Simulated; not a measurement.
# Re4Au6Hf2, r2SCAN: a self-consistent calculation at fixed positions

Program: an electronic-structure code (development build), plane waves with its own PAW datasets. The cell is a known structure type with other elements put in, at an estimated volume. It was generated, and needn't be a real material.

## Input

Lengths are in Å, energies in eV and positions fractional. Keys for the starting density, mixing and convergence are left out.

```yaml
crystal:
  lattice:
    - [0.0, 3.646054, 0.0]
    - [9.078261, -1.823027, 0.0]
    - [0.808904, 0.0, -6.439261]
  atoms:
    - { symbol: Re, position: [0.95292, 0.90584, 0.15249] }
    - { symbol: Re, position: [0.04708, 0.09416, 0.84751] }
    - { symbol: Au, position: [0.41779, 0.83558, 0.36739] }
    - { symbol: Au, position: [0.58221, 0.16442, 0.63261] }
    - { symbol: Au, position: [0.24833, 0.49666, 0.78522] }
    - { symbol: Au, position: [0.75167, 0.50334, 0.21478] }
    - { symbol: Re, position: [0.28786, 0.57572, 0.42929] }
    - { symbol: Re, position: [0.71214, 0.42428, 0.57071] }
    - { symbol: Au, position: [0.91672, 0.83344, 0.82037] }
    - { symbol: Au, position: [0.08328, 0.16656, 0.17963] }
    - { symbol: Hf, position: [0.35375, 0.7075, 0.05456] }
    - { symbol: Hf, position: [0.64625, 0.2925, 0.94544] }
kpoints:
  mp_grid: { grid: [5, 2, 3], shift: [0.5, 0.5, 0.5] }
magnetization:
  spin_polarized: false
scf:
  occupations: { method: fermi_dirac }
  lower_state_search: "off"
hamiltonian:
  pseudopotentials: { kind: paw }
  xc: r2scan
basis:
  ecutwfc: 500
```

## Result

- Free energy: -153949.7353 eV per cell, -12829.1446 eV per atom (its zero depends on the PAW datasets)
- Energy extrapolated to zero smearing: -153949.6486 eV per cell
- Valence electrons: 226
- k-points at the start of the run: 15
- Spin: not polarised

Electrons near each atom are the smooth valence density's integral over a sphere (radii in Å: Re 1.40, Au 1.40, Hf 1.40). The spheres may overlap, only waves up to 11 Å⁻¹ are summed, and the values aren't ionic charges.

| Atom | Electrons |
|---|---|
| Re 1 | 14.65 |
| Re 2 | 14.65 |
| Au 3 | 18.61 |
| Au 4 | 18.61 |
| Au 5 | 18.58 |
| Au 6 | 18.58 |
| Re 7 | 14.77 |
| Re 8 | 14.77 |
| Au 9 | 18.41 |
| Au 10 | 18.41 |
| Hf 11 | 24.72 |
| Hf 12 | 24.72 |

Long-wave Fourier components of the smooth valence density, as its integral over the cell times exp(-iG·r), in electrons:

| h k l | d, Å | Re | Im |
|---|---|---|---|
| 0 1 0 | 9.008 | -14.2 | 0.00 |
| 0 0 1 | 6.439 | 34.9 | 0.00 |
| 0 1 1 | 5.578 | 36.1 | 0.00 |
| 0 1 -1 | 4.954 | -17.3 | 0.00 |
| 0 2 0 | 4.504 | -14.3 | 0.00 |
| 0 2 1 | 3.928 | -33.4 | 0.00 |
| 1 0 0 | 3.574 | -9.12 | 0.00 |
| 1 -1 0 | 3.574 | -9.12 | 0.00 |
| 0 2 -1 | 3.492 | -25.0 | 0.00 |
| 0 0 2 | 3.220 | -6.95 | 0.00 |
| 0 1 2 | 3.159 | -20.6 | 0.00 |
| 1 0 1 | 3.158 | 7.11 | 0.00 |
| 1 -1 -1 | 3.158 | 7.12 | 0.00 |
| 1 1 0 | 3.117 | 54.0 | 0.00 |

This state isn't known to be the ground state.
